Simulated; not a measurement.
# Sr6Ge4O4, a composed functional: a self-consistent calculation at fixed positions

Program: an electronic-structure code (development build), plane waves with its own PAW datasets. The cell is a known structure type with other elements put in, then strained and with its atoms displaced. It was generated, and needn't be a real material.

## Input

Lengths are in Å, energies in eV and positions fractional. Keys for the starting density, mixing and convergence are left out.

```yaml
crystal:
  lattice:
    - [9.077838, 0.031612, -0.020916]
    - [0.01359, 3.928216, -0.01613]
    - [-3.719008, -0.049926, 9.058635]
  atoms:
    - { symbol: Sr, position: [0.315267, 0.268204, 0.93804] }
    - { symbol: Sr, position: [0.687577, 0.774967, 0.057016] }
    - { symbol: Sr, position: [0.50989, 0.255195, 0.668473] }
    - { symbol: Sr, position: [0.475404, 0.745019, 0.327749] }
    - { symbol: Sr, position: [0.113614, 0.253329, 0.34858] }
    - { symbol: Sr, position: [0.884032, 0.736824, 0.652108] }
    - { symbol: Ge, position: [0.763756, 0.253442, 0.34776] }
    - { symbol: Ge, position: [0.240825, 0.724639, 0.658125] }
    - { symbol: Ge, position: [0.906872, 0.243926, 0.939449] }
    - { symbol: Ge, position: [0.084854, 0.75588, 0.050479] }
    - { symbol: O, position: [0.665635, 0.254476, 0.503803] }
    - { symbol: O, position: [0.322632, 0.759199, 0.488217] }
    - { symbol: O, position: [0.5762, 0.252836, 0.171657] }
    - { symbol: O, position: [0.427493, 0.737847, 0.824352] }
kpoints:
  mp_grid: { grid: [2, 5, 2], shift: [0.5, 0.5, 0.5] }
magnetization:
  spin_polarized: false
scf:
  occupations: { method: fermi_dirac }
  lower_state_search: "off"
hamiltonian:
  pseudopotentials: { kind: paw }
  xc:
    exchange: { pbe: { weight: 1.0, kappa: 1.078, mu: 0.1309 } }
    correlation: { pbe: { weight: 1.0, beta: 0.0312 } }
basis:
  ecutwfc: 420
```

## Result

- Free energy: -40350.0100 eV per cell, -2882.1436 eV per atom (its zero depends on the PAW datasets)
- Energy extrapolated to zero smearing: -40349.8859 eV per cell
- Valence electrons: 140
- k-points at the start of the run: 10
- Spin: not polarised

Electrons near each atom are the smooth valence density's integral over a sphere (radii in Å: Sr 1.40, Ge 1.40, O 0.95). The spheres may overlap, only waves up to 11 Å⁻¹ are summed, and the values aren't ionic charges.

| Atom | Electrons |
|---|---|
| Sr 1 | 8.09 |
| Sr 2 | 8.08 |
| Sr 3 | 8.10 |
| Sr 4 | 8.09 |
| Sr 5 | 8.03 |
| Sr 6 | 8.01 |
| Ge 7 | 13.15 |
| Ge 8 | 13.27 |
| Ge 9 | 12.94 |
| Ge 10 | 12.93 |
| O 11 | 5.58 |
| O 12 | 5.59 |
| O 13 | 5.63 |
| O 14 | 5.66 |

Long-wave Fourier components of the smooth valence density, as its integral over the cell times exp(-iG·r), in electrons:

| h k l | d, Å | Re | Im |
|---|---|---|---|
| 0 0 1 | 9.050 | 1.67 | 1.03 |
| 1 0 0 | 8.390 | -2.44 | -0.18 |
| 1 0 -1 | 7.819 | -0.74 | 0.71 |
| 1 0 1 | 5.236 | 29.6 | 0.82 |
| 1 0 -2 | 4.826 | 21.8 | 0.14 |
| 0 0 2 | 4.525 | 12.0 | 1.96 |
| 2 0 -1 | 4.521 | 38.6 | -0.24 |
| 2 0 0 | 4.195 | -7.07 | 1.91 |
| 0 1 0 | 3.928 | -2.23 | -0.24 |
| 2 0 -2 | 3.909 | 13.6 | -0.90 |
| 0 1 -1 | 3.614 | 15.5 | 3.04 |
| 0 1 1 | 3.593 | -11.1 | -1.59 |
| 1 1 0 | 3.562 | 29.9 | 2.76 |
| 1 -1 0 | 3.553 | -28.3 | 2.00 |

This state isn't known to be the ground state.
